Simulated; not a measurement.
# Bi8Cl8S8, BLYP: a self-consistent calculation at fixed positions

Program: an electronic-structure code (development build), plane waves with its own PAW datasets. The cell is a slab in vacuum. It was generated, and needn't be a real material.

## Input

Lengths are in Å, energies in eV and positions fractional. Keys for the starting density, mixing and convergence are left out.

```yaml
crystal:
  lattice:
    - [7.697112, 0.0, 0.0]
    - [0.007027, 9.895613, 0.0]
    - [0.0, 0.0, 15.397359]
  atoms:
    - { symbol: Bi, position: [0.128681, 0.14498, 0.069322] }
    - { symbol: Bi, position: [0.155738, 0.135739, 0.322993] }
    - { symbol: Bi, position: [0.874128, 0.869064, 0.197909] }
    - { symbol: Bi, position: [0.855544, 0.875768, 0.465826] }
    - { symbol: Bi, position: [0.64769, 0.361298, 0.073002] }
    - { symbol: Bi, position: [0.64411, 0.359382, 0.332604] }
    - { symbol: Bi, position: [0.363298, 0.637844, 0.199956] }
    - { symbol: Bi, position: [0.361834, 0.648543, 0.471584] }
    - { symbol: Cl, position: [0.494974, 0.781644, 0.064558] }
    - { symbol: Cl, position: [0.501919, 0.77931, 0.323115] }
    - { symbol: Cl, position: [0.498777, 0.216537, 0.200504] }
    - { symbol: Cl, position: [0.493089, 0.223008, 0.464327] }
    - { symbol: Cl, position: [0.979493, 0.716426, 0.061118] }
    - { symbol: Cl, position: [0.991915, 0.712311, 0.325647] }
    - { symbol: Cl, position: [0.99461, 0.299616, 0.191804] }
    - { symbol: Cl, position: [0.99752, 0.292021, 0.453853] }
    - { symbol: S, position: [0.789629, 0.040371, 0.068802] }
    - { symbol: S, position: [0.765657, 0.038496, 0.32616] }
    - { symbol: S, position: [0.220099, 0.957036, 0.194963] }
    - { symbol: S, position: [0.225595, 0.948667, 0.461592] }
    - { symbol: S, position: [0.263567, 0.456773, 0.060953] }
    - { symbol: S, position: [0.264617, 0.4625, 0.33107] }
    - { symbol: S, position: [0.716768, 0.551683, 0.191846] }
    - { symbol: S, position: [0.735231, 0.536953, 0.460549] }
kpoints:
  mp_grid: { grid: [3, 2, 1], shift: [0.0, 0.0, 0.0] }
magnetization:
  spin_polarized: false
scf:
  occupations: { method: fermi_dirac }
  lower_state_search: "off"
hamiltonian:
  pseudopotentials: { kind: paw }
  xc: blyp
basis:
  ecutwfc: 420
```

## Result

- Free energy: -115338.3798 eV per cell, -4805.7658 eV per atom (its zero depends on the PAW datasets)
- Energy extrapolated to zero smearing: -115338.3492 eV per cell
- Valence electrons: 224
- k-points at the start of the run: 4
- Spin: not polarised

Electrons near each atom are the smooth valence density's integral over a sphere (radii in Å: Bi 1.40, Cl 1.28, S 1.32). The spheres may overlap, only waves up to 11 Å⁻¹ are summed, and the values aren't ionic charges.

| Atom | Electrons |
|---|---|
| Bi 1 | 12.57 |
| Bi 2 | 12.53 |
| Bi 3 | 12.64 |
| Bi 4 | 12.51 |
| Bi 5 | 12.55 |
| Bi 6 | 12.56 |
| Bi 7 | 12.60 |
| Bi 8 | 12.49 |
| Cl 9 | 6.14 |
| Cl 10 | 6.22 |
| Cl 11 | 6.21 |
| Cl 12 | 6.14 |
| Cl 13 | 6.14 |
| Cl 14 | 6.19 |
| Cl 15 | 6.19 |
| Cl 16 | 6.13 |
| S 17 | 5.13 |
| S 18 | 5.16 |
| S 19 | 5.21 |
| S 20 | 5.05 |
| S 21 | 5.02 |
| S 22 | 5.11 |
| S 23 | 5.17 |
| S 24 | 5.04 |

Long-wave Fourier components of the smooth valence density, as the integral over the cell of the density times exp(-iG·r), in electrons:

| h k l | d, Å | Re | Im |
|---|---|---|---|
| 0 0 1 | 15.397 | -11.0 | -134 |
| 0 1 0 | 9.896 | 0.14 | -0.03 |
| 0 1 1 | 8.325 | -3.17 | -11.5 |
| 0 1 -1 | 8.325 | 1.82 | -10.7 |
| 0 0 2 | 7.699 | 10.7 | -5.70 |
| 1 0 0 | 7.697 | 1.73 | 1.04 |
| 1 0 1 | 6.885 | 3.92 | -0.42 |
| 1 0 -1 | 6.885 | 2.72 | 1.86 |
| 1 1 0 | 6.078 | 36.3 | -1.42 |
| 0 1 2 | 6.076 | 1.64 | 0.92 |
| 0 1 -2 | 6.076 | -3.35 | 0.62 |
| 1 -1 0 | 6.074 | 34.7 | 0.95 |
| 1 1 1 | 5.653 | -3.88 | -25.2 |
| 1 1 -1 | 5.653 | -0.56 | 17.5 |

This state isn't known to be the ground state.
